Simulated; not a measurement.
# As2CaZn2, r2SCAN: a self-consistent calculation at fixed positions

Program: an electronic-structure code (development build), plane waves with its own PAW datasets. The cell is strained, with displaced atoms. It was generated, and needn't be a real material.

## Input

Lengths are in Å, energies in eV and positions fractional. Keys for the starting density, mixing and convergence are left out.

```yaml
crystal:
  lattice:
    - [4.182079, 0.013297, -0.018218]
    - [-2.079524, 3.691974, -0.089816]
    - [-0.030684, -0.192394, 6.871385]
  atoms:
    - { symbol: As, position: [0.321969, 0.646643, 0.251685] }
    - { symbol: As, position: [0.673291, 0.341227, 0.739019] }
    - { symbol: Ca, position: [0.004004, 0.004286, 0.99453] }
    - { symbol: Zn, position: [0.312028, 0.640819, 0.632465] }
    - { symbol: Zn, position: [0.671351, 0.346529, 0.380743] }
kpoints:
  mp_grid: { grid: [5, 5, 3], shift: [0.5, 0.0, 0.5] }
magnetization:
  spin_polarized: false
scf:
  occupations: { method: fermi_dirac }
  lower_state_search: "off"
hamiltonian:
  pseudopotentials: { kind: paw }
  xc: r2scan
basis:
  ecutwfc: 500
```

## Result

- Free energy: -18206.0390 eV per cell, -3641.2078 eV per atom (its zero depends on the PAW datasets)
- Energy extrapolated to zero smearing: -18206.0388 eV per cell
- Valence electrons: 64
- k-points at the start of the run: 38
- Spin: not polarised

Electrons near each atom are the smooth valence density's integral over a sphere (radii in Å: As 1.40, Ca 1.40, Zn 1.40). The spheres may overlap, only waves up to 11 Å⁻¹ are summed, and the values aren't ionic charges.

| Atom | Electrons |
|---|---|
| As 1 | 14.27 |
| As 2 | 14.33 |
| Ca 3 | 8.41 |
| Zn 4 | 11.28 |
| Zn 5 | 11.28 |

Long-wave Fourier components of the smooth valence density, as the integral over the cell of the density times exp(-iG·r), in electrons:

| h k l | d, Å | Re | Im |
|---|---|---|---|
| 0 0 1 | 6.864 | -7.99 | 0.87 |
| 0 1 0 | 3.694 | -17.9 | -1.13 |
| 1 0 0 | 3.649 | -11.7 | -0.72 |
| 1 -1 0 | 3.630 | -12.9 | 0.16 |
| 0 0 2 | 3.432 | -15.9 | -0.83 |
| 0 1 -1 | 3.330 | 6.36 | 0.91 |
| 1 0 -1 | 3.269 | 19.4 | -1.20 |
| 1 -1 1 | 3.235 | 19.7 | 0.48 |
| 1 -1 -1 | 3.183 | 4.31 | 1.67 |
| 0 1 1 | 3.181 | 20.9 | 1.23 |
| 1 0 1 | 3.177 | 3.84 | -0.59 |
| 0 1 -2 | 2.586 | 4.29 | -2.21 |
| 1 0 -2 | 2.544 | 25.3 | 1.12 |
| 1 -1 2 | 2.518 | 25.4 | -0.35 |

This state isn't known to be the ground state.
